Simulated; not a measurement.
# Mn2K2P2, r2SCAN: a self-consistent calculation at fixed positions

Program: an electronic-structure code (development build), plane waves with its own PAW datasets. The cell is strained, with displaced atoms. It was generated, and needn't be a real material.

## Input

Lengths are in Å, energies in eV and positions fractional. Keys for the starting density, mixing and convergence are left out.

```yaml
crystal:
  lattice:
    - [4.311496, -0.026669, -0.102952]
    - [-0.026669, 4.36493, 0.142489]
    - [-0.184663, 0.25558, 7.758319]
  atoms:
    - { symbol: Mn, position: [0.912586, 0.136992, 0.011773] }
    - { symbol: Mn, position: [0.474082, 0.440797, 0.980884] }
    - { symbol: K, position: [0.465116, 0.008233, 0.665074] }
    - { symbol: K, position: [0.027887, 0.516086, 0.298155] }
    - { symbol: P, position: [0.488112, 0.908519, 0.243922] }
    - { symbol: P, position: [0.951085, 0.448049, 0.795595] }
kpoints:
  mp_grid: { grid: [4, 4, 3], shift: [0.0, 0.0, 0.5] }
magnetization:
  spin_polarized: false
scf:
  occupations: { method: fermi_dirac, width: 0.0235 }
  lower_state_search: "off"
hamiltonian:
  pseudopotentials: { kind: paw }
  xc: r2scan
basis:
  ecutwfc: 500
```

## Result

- Free energy: -12407.2049 eV per cell, -2067.8675 eV per atom (its zero depends on the PAW datasets)
- Energy extrapolated to zero smearing: -12407.1980 eV per cell
- Valence electrons: 58
- k-points at the start of the run: 26
- Spin: not polarised

Electrons near each atom are the smooth valence density's integral over a sphere (radii in Å: Mn 1.40, K 1.40, P 1.39). The spheres may overlap, only waves up to 11 Å⁻¹ are summed, and the values aren't ionic charges.

| Atom | Electrons |
|---|---|
| Mn 1 | 14.54 |
| Mn 2 | 14.22 |
| K 3 | 7.89 |
| K 4 | 7.99 |
| P 5 | 4.25 |
| P 6 | 4.64 |

Long-wave Fourier components of the smooth valence density, as the integral over the cell of the density times exp(-iG·r), in electrons:

| h k l | d, Å | Re | Im |
|---|---|---|---|
| 0 0 1 | 7.739 | 23.0 | -0.34 |
| 0 1 0 | 4.358 | -3.77 | -12.9 |
| 1 0 0 | 4.308 | -1.73 | 2.68 |
| 0 1 1 | 3.908 | -2.12 | -9.28 |
| 0 0 2 | 3.870 | 9.94 | 0.57 |
| 1 0 -1 | 3.842 | 0.58 | 13.2 |
| 0 1 -1 | 3.696 | -8.05 | -17.7 |
| 1 0 1 | 3.691 | 0.13 | -2.32 |
| 1 -1 0 | 3.079 | -1.85 | 8.17 |
| 1 1 0 | 3.048 | 6.02 | 0.34 |
| 0 1 2 | 2.992 | -1.44 | -23.7 |
| 1 0 -2 | 2.949 | -2.99 | 0.25 |
| 1 -1 -1 | 2.942 | 11.6 | 7.04 |
| 1 1 1 | 2.848 | 22.5 | 2.41 |

This state isn't known to be the ground state. Spin polarisation was switched off, and a magnetic state may lie much lower.
